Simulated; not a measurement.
# Hf8V16, a composed functional +U: a self-consistent calculation at fixed positions

Program: an electronic-structure code (development build), plane waves with its own PAW datasets. The cell is disordered. It was generated, and needn't be a real material.

## Input

Lengths are in Å, energies in eV and positions fractional. Keys for the starting density, mixing and convergence are left out.

```yaml
crystal:
  lattice:
    - [6.110569, 1.102665, -0.634332]
    - [-1.016713, 8.700213, 0.410379]
    - [0.86183, 0.567358, 7.784254]
  atoms:
    - { symbol: Hf, position: [0.342494, 0.186126, 0.234058] }
    - { symbol: Hf, position: [0.017199, 0.679743, 0.605458] }
    - { symbol: Hf, position: [0.147388, 0.187611, 0.889592] }
    - { symbol: Hf, position: [0.053214, 0.592116, 0.957978] }
    - { symbol: Hf, position: [0.567178, 0.320198, 0.788611] }
    - { symbol: Hf, position: [0.58596, 0.937644, 0.494858] }
    - { symbol: Hf, position: [0.846768, 0.33102, 0.095526] }
    - { symbol: Hf, position: [0.951913, 0.139946, 0.409957] }
    - { symbol: V, position: [0.693311, 0.69433, 0.327518] }
    - { symbol: V, position: [0.308838, 0.458098, 0.54418] }
    - { symbol: V, position: [0.735431, 0.040544, 0.154486] }
    - { symbol: V, position: [0.402497, 0.885837, 0.201199] }
    - { symbol: V, position: [0.893302, 0.978771, 0.715826] }
    - { symbol: V, position: [0.614369, 0.604754, 0.640432] }
    - { symbol: V, position: [0.516897, 0.452691, 0.264767] }
    - { symbol: V, position: [0.517204, 0.022114, 0.853554] }
    - { symbol: V, position: [0.944858, 0.355342, 0.628168] }
    - { symbol: V, position: [0.316771, 0.165994, 0.577567] }
    - { symbol: V, position: [0.098202, 0.890134, 0.989441] }
    - { symbol: V, position: [0.01858, 0.8584, 0.310194] }
    - { symbol: V, position: [0.007487, 0.495836, 0.32642] }
    - { symbol: V, position: [0.340542, 0.795391, 0.753395] }
    - { symbol: V, position: [0.721289, 0.791608, 0.010513] }
    - { symbol: V, position: [0.495266, 0.569185, 0.954448] }
kpoints:
  mp_grid: { grid: [3, 2, 3], shift: [0.5, 0.0, 0.0] }
magnetization:
  spin_polarized: false
scf:
  occupations: { method: methfessel_paxton, width: 0.2099 }
  lower_state_search: "off"
hamiltonian:
  pseudopotentials: { kind: paw }
  xc: { exchange: r2scan, correlation: pbe }
  hubbard:
    projectors: all-electron-ortho-atomic
    sites: [{ species: V, l: d, u_eff: 5.25 }]
basis:
  ecutwfc: 500
```

## Result

- Free energy: -172411.6746 eV per cell, -7183.8198 eV per atom (its zero depends on the PAW datasets)
- Energy extrapolated to zero smearing: -172411.6774 eV per cell
- Valence electrons: 416
- k-points at the start of the run: 10
- Spin: not polarised

Electrons near each atom are the smooth valence density's integral over a sphere (radii in Å: Hf 1.40, V 1.40). The spheres may overlap, only waves up to 11 Å⁻¹ are summed, and the values aren't ionic charges.

| Atom | Electrons |
|---|---|
| Hf 1 | 24.12 |
| Hf 2 | 24.30 |
| Hf 3 | 24.24 |
| Hf 4 | 24.13 |
| Hf 5 | 24.26 |
| Hf 6 | 24.26 |
| Hf 7 | 24.30 |
| Hf 8 | 24.32 |
| V 9 | 12.46 |
| V 10 | 12.42 |
| V 11 | 12.40 |
| V 12 | 12.41 |
| V 13 | 12.21 |
| V 14 | 12.39 |
| V 15 | 12.18 |
| V 16 | 12.39 |
| V 17 | 12.33 |
| V 18 | 12.42 |
| V 19 | 12.45 |
| V 20 | 12.32 |
| V 21 | 12.21 |
| V 22 | 12.36 |
| V 23 | 12.39 |
| V 24 | 12.32 |

Eigenvalues of the Hubbard occupation matrices (for one spin):

- V 9 3d: 0.10 0.14 0.18 0.72 0.81
- V 10 3d: 0.11 0.13 0.15 0.79 0.81
- V 11 3d: 0.12 0.13 0.18 0.72 0.78
- V 12 3d: 0.10 0.11 0.12 0.79 0.83
- V 13 3d: 0.08 0.11 0.14 0.79 0.80
- V 14 3d: 0.09 0.12 0.14 0.76 0.85
- V 15 3d: 0.07 0.08 0.12 0.79 0.88
- V 16 3d: 0.10 0.11 0.14 0.75 0.84
- V 17 3d: 0.09 0.12 0.13 0.78 0.81
- V 18 3d: 0.11 0.14 0.15 0.74 0.81
- V 19 3d: 0.11 0.12 0.13 0.79 0.83
- V 20 3d: 0.09 0.10 0.12 0.79 0.81
- V 21 3d: 0.07 0.12 0.14 0.76 0.82
- V 22 3d: 0.10 0.12 0.13 0.79 0.82
- V 23 3d: 0.09 0.11 0.12 0.79 0.86
- V 24 3d: 0.08 0.10 0.11 0.81 0.83

Long-wave Fourier components of the smooth valence density, as its integral over the cell times exp(-iG·r), in electrons:

| h k l | d, Å | Re | Im |
|---|---|---|---|
| 0 1 0 | 8.707 | 10.9 | -20.4 |
| 0 0 1 | 7.808 | 2.42 | 6.53 |
| 1 0 0 | 6.231 | 18.3 | 7.61 |
| 0 1 1 | 6.140 | -23.0 | -28.0 |
| 0 1 -1 | 5.533 | -1.10 | 7.08 |
| 1 1 0 | 5.205 | -29.4 | 0.33 |
| 1 -1 0 | 4.939 | 0.52 | -7.61 |
| 1 0 1 | 4.903 | 18.0 | -10.3 |
| 1 0 -1 | 4.838 | -12.3 | -1.01 |
| 1 1 1 | 4.486 | -1.56 | -1.74 |
| 0 2 0 | 4.353 | -14.0 | -13.2 |
| 1 -1 -1 | 4.269 | -24.6 | -17.2 |
| 1 1 -1 | 4.191 | 32.6 | -26.3 |
| 1 -1 1 | 4.086 | -0.99 | -27.3 |

A later search on this cell and these settings reached a state 9.8 meV per atom lower, so the state above isn't the ground state.
